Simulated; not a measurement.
# Sb2Na2Ti2O, PBE +U: a self-consistent calculation at fixed positions

Program: an electronic-structure code (development build), plane waves with its own PAW datasets. The cell is strained, with displaced atoms. It was generated, and needn't be a real material.

## Input

Lengths are in Å, energies in eV and positions fractional. Keys for the starting density, mixing and convergence are left out.

```yaml
crystal:
  lattice:
    - [-0.021927, 4.274233, 0.201214]
    - [4.273975, -0.021927, -0.004552]
    - [2.1351, 1.724996, -7.994599]
  atoms:
    - { symbol: Sb, position: [0.115607, 0.118612, 0.766707] }
    - { symbol: Sb, position: [0.856636, 0.877694, 0.235344] }
    - { symbol: Na, position: [0.333995, 0.327022, 0.350357] }
    - { symbol: Na, position: [0.679305, 0.704046, 0.632586] }
    - { symbol: Ti, position: [0.504607, 0.005883, 0.991349] }
    - { symbol: Ti, position: [0.998835, 0.503154, 0.016522] }
    - { symbol: O, position: [0.476782, 0.547798, 0.998174] }
kpoints:
  mp_grid: { grid: [4, 4, 3], shift: [0.5, 0.0, 0.5] }
magnetization:
  spin_polarized: true
scf:
  occupations: { method: fermi_dirac }
hamiltonian:
  pseudopotentials: { kind: paw }
  xc: pbe
  hubbard:
    projectors: all-electron-ortho-atomic
    sites: [{ species: Ti, l: d, u_eff: 3.33 }]
basis:
  ecutwfc: 420
```

## Result

- Free energy: -21507.6669 eV per cell, -3072.5238 eV per atom (its zero depends on the PAW datasets)
- Energy extrapolated to zero smearing: -21507.6495 eV per cell
- Valence electrons: 78
- k-points at the start of the run: 24
- Spin: collinear
- Total spin moment of the cell: about 2.0 μB

Electrons near each atom are the smooth valence density's integral over a sphere (radii in Å: Sb 1.40, Na 1.40, Ti 1.40, O 0.95). The spheres may overlap, only waves up to 11 Å⁻¹ are summed, and the values aren't ionic charges. The spin moments are the program's own, from other spheres that don't overlap.

| Atom | Electrons | Spin moment, μB |
|---|---|---|
| Sb 1 | 13.32 | -0.08 |
| Sb 2 | 13.36 | -0.07 |
| Na 3 | 8.28 | -0.01 |
| Na 4 | 8.27 | -0.01 |
| Ti 5 | 11.07 | 0.70 |
| Ti 6 | 10.94 | 0.79 |
| O 7 | 5.73 | -0.06 |

Long-wave Fourier components of the smooth valence density, as its integral over the cell times exp(-iG·r), in electrons:

| h k l | d, Å | Re | Im |
|---|---|---|---|
| 0 0 1 | 8.065 | 19.7 | -1.06 |
| 1 0 0 | 4.219 | 3.47 | 1.24 |
| 0 1 1 | 4.133 | 4.96 | 3.14 |
| 0 1 0 | 4.130 | 5.83 | 2.13 |
| 0 0 2 | 4.033 | -2.18 | -0.78 |
| 1 0 1 | 4.023 | 6.56 | -0.55 |
| 1 0 -1 | 3.507 | -4.22 | -1.63 |
| 0 1 2 | 3.348 | -1.95 | 3.82 |
| 0 1 -1 | 3.343 | -3.25 | -2.10 |
| 1 0 2 | 3.192 | -1.44 | -2.81 |
| 1 -1 0 | 3.032 | 20.6 | 3.83 |
| 1 1 1 | 3.002 | 20.9 | 0.79 |
| 1 -1 -1 | 2.906 | -16.7 | 1.34 |
| 1 1 0 | 2.877 | -18.1 | 1.05 |

This state isn't known to be the ground state.
